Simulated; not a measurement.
# Hg4Fe2Sn2S8, a composed functional: a self-consistent calculation at fixed positions

Program: an electronic-structure code (development build), plane waves with its own PAW datasets. The cell is a slab in vacuum. It was generated, and needn't be a real material.

## Input

Lengths are in Å, energies in eV and positions fractional. Keys for the starting density, mixing and convergence are left out.

```yaml
crystal:
  lattice:
    - [5.629187, 0.0, 0.0]
    - [3.159576, -9.982746, 0.0]
    - [0.0, 0.0, 14.793099]
  atoms:
    - { symbol: Hg, position: [0.298856, 0.4311, 0.03929] }
    - { symbol: Hg, position: [0.494946, 0.931259, 0.241933] }
    - { symbol: Hg, position: [0.894895, 0.196231, 0.14003] }
    - { symbol: Hg, position: [0.128543, 0.735379, 0.344727] }
    - { symbol: Fe, position: [0.147876, 0.780154, 0.101663] }
    - { symbol: Fe, position: [0.33223, 0.313537, 0.294578] }
    - { symbol: Sn, position: [0.696328, 0.580901, 0.197405] }
    - { symbol: Sn, position: [0.95743, 0.137537, 0.394465] }
    - { symbol: S, position: [0.671745, 0.221927, 0.001776] }
    - { symbol: S, position: [0.835567, 0.770549, 0.228698] }
    - { symbol: S, position: [0.04996, 0.362333, 0.175707] }
    - { symbol: S, position: [0.27012, 0.885303, 0.386302] }
    - { symbol: S, position: [0.262855, 0.995738, 0.112109] }
    - { symbol: S, position: [0.476594, 0.536991, 0.336006] }
    - { symbol: S, position: [0.404338, 0.63577, 0.047907] }
    - { symbol: S, position: [0.67973, 0.127915, 0.272866] }
kpoints:
  mp_grid: { grid: [4, 2, 1], shift: [0.0, 0.0, 0.0] }
magnetization:
  spin_polarized: false
scf:
  occupations: { method: fermi_dirac }
  lower_state_search: "off"
hamiltonian:
  pseudopotentials: { kind: paw }
  xc: { exchange: r2scan, correlation: pbe }
basis:
  ecutwfc: 500
```

## Result

- Free energy: -83588.9790 eV per cell, -5224.3112 eV per atom (its zero depends on the PAW datasets)
- Energy extrapolated to zero smearing: -83588.8416 eV per cell
- Valence electrons: 188
- k-points at the start of the run: 6
- Spin: not polarised

Electrons near each atom are the smooth valence density's integral over a sphere (radii in Å: Hg 1.40, Fe 1.40, Sn 1.40, S 1.32). The spheres may overlap, only waves up to 11 Å⁻¹ are summed, and the values aren't ionic charges.

| Atom | Electrons |
|---|---|
| Hg 1 | 18.54 |
| Hg 2 | 18.95 |
| Hg 3 | 18.87 |
| Hg 4 | 19.06 |
| Fe 5 | 15.70 |
| Fe 6 | 15.19 |
| Sn 7 | 12.20 |
| Sn 8 | 12.07 |
| S 9 | 5.23 |
| S 10 | 5.84 |
| S 11 | 5.56 |
| S 12 | 5.73 |
| S 13 | 5.40 |
| S 14 | 5.35 |
| S 15 | 5.70 |
| S 16 | 5.50 |

Long-wave Fourier components of the smooth valence density, as its integral over the cell times exp(-iG·r), in electrons:

| h k l | d, Å | Re | Im |
|---|---|---|---|
| 0 0 1 | 14.793 | 34.5 | -132 |
| 0 1 0 | 9.983 | 1.35 | -0.72 |
| 0 1 1 | 8.275 | -11.9 | -17.3 |
| 0 1 -1 | 8.275 | -22.8 | -0.16 |
| 0 0 2 | 7.396 | -31.8 | -15.9 |
| 0 1 2 | 5.943 | -19.8 | -2.69 |
| 0 1 -2 | 5.943 | -9.83 | -16.0 |
| 1 1 0 | 5.465 | 29.4 | 9.92 |
| 1 0 0 | 5.367 | 4.51 | -30.2 |
| 1 1 1 | 5.126 | 4.33 | -2.90 |
| 1 1 -1 | 5.126 | 6.65 | 15.4 |
| 1 0 1 | 5.045 | -19.4 | -7.29 |
| 1 0 -1 | 5.045 | 8.09 | -3.74 |
| 0 2 0 | 4.991 | -27.2 | 4.42 |

This state isn't known to be the ground state.
